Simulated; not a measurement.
# Mg2S2N8, r2SCAN: a self-consistent calculation at fixed positions

Program: an electronic-structure code (development build), plane waves with its own PAW datasets. The cell is a known structure type with other elements put in, at an estimated volume. It was generated, and needn't be a real material.

## Input

Lengths are in Å, energies in eV and positions fractional. Keys for the starting density, mixing and convergence are left out.

```yaml
crystal:
  lattice:
    - [2.630831, 4.00398, 0.0]
    - [2.630831, -4.00398, 0.0]
    - [0.0, 0.0, -6.604297]
  atoms:
    - { symbol: Mg, position: [0.0, 0.0, 0.0] }
    - { symbol: Mg, position: [0.0, 0.0, 0.5] }
    - { symbol: S, position: [0.35078, 0.64922, 0.75] }
    - { symbol: S, position: [0.64922, 0.35078, 0.25] }
    - { symbol: "N", position: [0.24939, 0.75061, 0.93643] }
    - { symbol: "N", position: [0.75061, 0.24939, 0.43643] }
    - { symbol: "N", position: [0.75061, 0.24939, 0.06357] }
    - { symbol: "N", position: [0.24939, 0.75061, 0.56357] }
    - { symbol: "N", position: [0.69505, 0.77137, 0.75] }
    - { symbol: "N", position: [0.30495, 0.22863, 0.25] }
    - { symbol: "N", position: [0.77137, 0.69505, 0.25] }
    - { symbol: "N", position: [0.22863, 0.30495, 0.75] }
kpoints:
  mp_grid: { grid: [4, 4, 3], shift: [0.0, 0.0, 0.5] }
magnetization:
  spin_polarized: false
scf:
  occupations: { method: cold, width: 0.0274 }
  lower_state_search: "off"
hamiltonian:
  pseudopotentials: { kind: paw }
  xc: r2scan
basis:
  ecutwfc: 500
```

## Result

- Free energy: -8730.5621 eV per cell, -727.5468 eV per atom (its zero depends on the PAW datasets)
- Energy extrapolated to zero smearing: -8730.5607 eV per cell
- Valence electrons: 72
- k-points at the start of the run: 14
- Spin: not polarised

Electrons near each atom are the smooth valence density's integral over a sphere (radii in Å: Mg 1.40, S 1.32, N 1.02). The spheres may overlap, only waves up to 11 Å⁻¹ are summed, and the values aren't ionic charges.

| Atom | Electrons |
|---|---|
| Mg 1 | 9.55 |
| Mg 2 | 9.55 |
| S 3 | 9.43 |
| S 4 | 9.43 |
| N 5 | 5.09 |
| N 6 | 5.09 |
| N 7 | 5.09 |
| N 8 | 5.09 |
| N 9 | 5.07 |
| N 10 | 5.07 |
| N 11 | 5.07 |
| N 12 | 5.07 |

Long-wave Fourier components of the smooth valence density, as its integral over the cell times exp(-iG·r), in electrons:

| h k l | d, Å | Re | Im |
|---|---|---|---|
| 0 1 0 | 4.397 | 10.2 | 0.00 |
| 1 0 0 | 4.397 | 10.2 | 0.00 |
| 1 -1 0 | 4.004 | 11.9 | 0.00 |
| 0 1 1 | 3.660 | -11.4 | 0.00 |
| 0 1 -1 | 3.660 | 11.4 | 0.00 |
| 1 0 1 | 3.660 | 11.4 | 0.00 |
| 1 0 -1 | 3.660 | -11.4 | 0.00 |
| 1 -1 1 | 3.424 | -12.2 | 0.00 |
| 1 -1 -1 | 3.424 | 12.2 | 0.00 |
| 0 0 2 | 3.302 | 4.88 | 0.00 |
| 0 1 2 | 2.640 | 16.9 | 0.00 |
| 0 1 -2 | 2.640 | 16.9 | 0.00 |
| 1 0 2 | 2.640 | 16.9 | 0.00 |
| 1 0 -2 | 2.640 | 16.9 | 0.00 |

This state isn't known to be the ground state.
